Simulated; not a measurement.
# Ba2Hg4Ge4, a composed functional: a self-consistent calculation at fixed positions

Program: an electronic-structure code (development build), plane waves with its own PAW datasets. The cell is a known structure type with other elements put in, at an estimated volume, with no exact symmetry. It was generated, and needn't be a real material.

## Input

Lengths are in Å, energies in eV and positions fractional. Keys for the starting density, mixing and convergence are left out.

```yaml
crystal:
  lattice:
    - [4.72534734, -0.00325634, -0.00166536]
    - [-0.00325634, 4.72520847, 0.00822466]
    - [-0.00389511, 0.01923849, 11.02115953]
  atoms:
    - { symbol: Ba, position: [0.238802, 0.254534, 0.74865] }
    - { symbol: Ba, position: [0.746193, 0.744755, 0.250899] }
    - { symbol: Hg, position: [0.246852, 0.245151, 0.134436] }
    - { symbol: Hg, position: [0.750907, 0.751735, 0.868173] }
    - { symbol: Hg, position: [0.749184, 0.242947, 0.497468] }
    - { symbol: Hg, position: [0.2497, 0.752989, 0.503066] }
    - { symbol: Ge, position: [0.251215, 0.248144, 0.378523] }
    - { symbol: Ge, position: [0.757443, 0.750233, 0.621567] }
    - { symbol: Ge, position: [0.741425, 0.243783, 0.003002] }
    - { symbol: Ge, position: [0.246596, 0.757757, 0.998871] }
kpoints:
  mp_grid: { grid: [4, 4, 2], shift: [0.0, 0.5, 0.0] }
magnetization:
  spin_polarized: false
scf:
  occupations: { method: fermi_dirac }
  lower_state_search: "off"
hamiltonian:
  pseudopotentials: { kind: paw }
  xc:
    exchange: { pbe: { weight: 1.0, kappa: 0.462, mu: 0.2337 } }
    correlation: pbe
basis:
  ecutwfc: 420
```

## Result

- Free energy: -84332.5983 eV per cell, -8433.2598 eV per atom (its zero depends on the PAW datasets)
- Energy extrapolated to zero smearing: -84332.5419 eV per cell
- Valence electrons: 156
- k-points at the start of the run: 16
- Spin: not polarised

Electrons near each atom are the smooth valence density's integral over a sphere (radii in Å: Ba 1.40, Hg 1.40, Ge 1.40). The spheres may overlap, only waves up to 11 Å⁻¹ are summed, and the values aren't ionic charges.

| Atom | Electrons |
|---|---|
| Ba 1 | 7.39 |
| Ba 2 | 7.40 |
| Hg 3 | 18.72 |
| Hg 4 | 18.72 |
| Hg 5 | 18.73 |
| Hg 6 | 18.73 |
| Ge 7 | 12.98 |
| Ge 8 | 12.97 |
| Ge 9 | 12.80 |
| Ge 10 | 12.80 |

Long-wave Fourier components of the smooth valence density, as its integral over the cell times exp(-iG·r), in electrons:

| h k l | d, Å | Re | Im |
|---|---|---|---|
| 0 0 1 | 11.021 | -5.30 | -0.30 |
| 0 0 2 | 5.511 | 42.6 | -0.39 |
| 1 0 0 | 4.725 | 0.73 | -0.01 |
| 0 1 0 | 4.725 | 2.50 | 0.02 |
| 0 1 1 | 4.348 | -28.5 | -0.10 |
| 1 0 -1 | 4.344 | 26.8 | -0.61 |
| 1 0 1 | 4.342 | -27.5 | 1.02 |
| 0 1 -1 | 4.337 | 29.1 | 0.50 |
| 0 0 3 | 3.674 | -16.4 | 0.33 |
| 0 1 2 | 3.593 | -4.73 | 0.30 |
| 1 0 -2 | 3.588 | 7.06 | 1.19 |
| 1 0 2 | 3.586 | -8.30 | -0.34 |
| 0 1 -2 | 3.581 | 8.78 | 0.62 |
| 1 -1 0 | 3.344 | 8.02 | -0.99 |

This state isn't known to be the ground state.
